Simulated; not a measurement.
# Tl, r2SCAN: a self-consistent calculation at fixed positions

Program: an electronic-structure code (development build), plane waves with its own PAW datasets. The cell matches entry 1540913 of the Crystallography Open Database, at 0.991 times its volume per atom.

## Input

Lengths are in Å, energies in eV and positions fractional. Keys for the starting density, mixing and convergence are left out.

```yaml
crystal:
  lattice:
    - [-2.437507, 2.437507, 2.437507]
    - [2.437507, -2.437507, 2.437507]
    - [2.437507, 2.437507, -2.437507]
  atoms:
    - { symbol: Tl, position: [0.0, 0.0, 0.0] }
kpoints:
  mp_grid: { grid: [5, 5, 5], shift: [0.0, 0.0, 0.0] }
magnetization:
  spin_polarized: false
scf:
  occupations: { method: fermi_dirac, width: 0.0625 }
  lower_state_search: "off"
hamiltonian:
  pseudopotentials: { kind: paw }
  xc: r2scan
basis:
  ecutwfc: 500
```

## Result

- Free energy: -11457.9394 eV per cell, -11457.9394 eV per atom (its zero depends on the PAW datasets)
- Energy extrapolated to zero smearing: -11457.9318 eV per cell
- Valence electrons: 13
- k-points at the start of the run: 10
- Spin: not polarised

Electrons near each atom are the smooth valence density's integral over a sphere (radii in Å: Tl 1.40). The spheres may overlap, only waves up to 11 Å⁻¹ are summed, and the values aren't ionic charges.

| Atom | Electrons |
|---|---|
| Tl 1 | 11.11 |

Long-wave Fourier components of the smooth valence density, as its integral over the cell times exp(-iG·r), in electrons:

| h k l | d, Å | Re | Im |
|---|---|---|---|
| 0 0 1 | 3.447 | 7.87 | 0.00 |
| 0 1 0 | 3.447 | 7.87 | 0.00 |
| 0 1 -1 | 3.447 | 7.87 | 0.00 |
| 1 0 0 | 3.447 | 7.87 | 0.00 |
| 1 0 -1 | 3.447 | 7.87 | 0.00 |
| 1 -1 0 | 3.447 | 7.87 | 0.00 |
| 1 1 -1 | 2.438 | 5.37 | 0.00 |
| 1 -1 1 | 2.438 | 5.37 | 0.00 |
| 1 -1 -1 | 2.438 | 5.37 | 0.00 |
| 0 2 -1 | 1.990 | 3.83 | 0.00 |
| 1 1 0 | 1.990 | 3.83 | 0.00 |
| 1 1 -2 | 1.990 | 3.83 | 0.00 |
| 2 0 -1 | 1.990 | 3.83 | 0.00 |
| 0 1 1 | 1.990 | 3.83 | 0.00 |

This state isn't known to be the ground state.
